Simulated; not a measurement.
# Au4Lu4, BLYP: a self-consistent calculation at fixed positions

Program: an electronic-structure code (development build), plane waves with its own PAW datasets. The cell is disordered. It was generated, and needn't be a real material.

## Input

Lengths are in Å, energies in eV and positions fractional. Keys for the starting density, mixing and convergence are left out.

```yaml
crystal:
  lattice:
    - [5.874411, 0.095551, 0.688628]
    - [1.023848, 4.547463, 0.365889]
    - [0.753688, -0.129849, 6.551429]
  atoms:
    - { symbol: Au, position: [0.338025, 0.993693, 0.84966] }
    - { symbol: Au, position: [0.903637, 0.972458, 0.868232] }
    - { symbol: Au, position: [0.591885, 0.513696, 0.917854] }
    - { symbol: Au, position: [0.273003, 0.693277, 0.229511] }
    - { symbol: Lu, position: [0.108051, 0.432612, 0.610296] }
    - { symbol: Lu, position: [0.985633, 0.405476, 0.091531] }
    - { symbol: Lu, position: [0.530673, 0.106561, 0.231963] }
    - { symbol: Lu, position: [0.615326, 0.549463, 0.500542] }
kpoints:
  mp_grid: { grid: [3, 4, 3], shift: [0.5, 0.0, 0.0] }
magnetization:
  spin_polarized: false
scf:
  occupations: { method: cold, width: 0.1002 }
  lower_state_search: "off"
hamiltonian:
  pseudopotentials: { kind: paw }
  xc: blyp
basis:
  ecutwfc: 420
```

## Result

- Free energy: -111727.1232 eV per cell, -13965.8904 eV per atom (its zero depends on the PAW datasets)
- Energy extrapolated to zero smearing: -111727.1209 eV per cell
- Valence electrons: 176
- k-points at the start of the run: 19
- Spin: not polarised

Electrons near each atom are the smooth valence density's integral over a sphere (radii in Å: Au 1.40, Lu 1.40). The spheres may overlap, only waves up to 11 Å⁻¹ are summed, and the values aren't ionic charges.

| Atom | Electrons |
|---|---|
| Au 1 | 18.18 |
| Au 2 | 18.09 |
| Au 3 | 18.31 |
| Au 4 | 18.21 |
| Lu 5 | 23.06 |
| Lu 6 | 23.15 |
| Lu 7 | 23.16 |
| Lu 8 | 23.11 |

Long-wave Fourier components of the smooth valence density, as its integral over the cell times exp(-iG·r), in electrons:

| h k l | d, Å | Re | Im |
|---|---|---|---|
| 0 0 1 | 6.418 | 19.8 | -2.46 |
| 1 0 0 | 5.604 | -10.2 | -4.92 |
| 1 0 1 | 4.761 | 8.87 | 20.0 |
| 0 1 0 | 4.534 | -29.7 | -7.94 |
| 1 1 0 | 4.004 | -8.75 | -17.7 |
| 1 0 -1 | 3.832 | 11.3 | -14.9 |
| 0 1 1 | 3.756 | 22.2 | -3.91 |
| 1 1 1 | 3.711 | 18.8 | -0.91 |
| 0 1 -1 | 3.652 | 27.2 | -7.16 |
| 0 0 2 | 3.209 | 0.41 | -6.18 |
| 1 -1 0 | 3.185 | -18.7 | 4.02 |
| 1 1 -1 | 3.151 | -9.52 | -5.08 |
| 1 0 2 | 3.087 | -3.29 | -5.08 |
| 1 -1 1 | 2.976 | -13.5 | 30.8 |

This state isn't known to be the ground state.
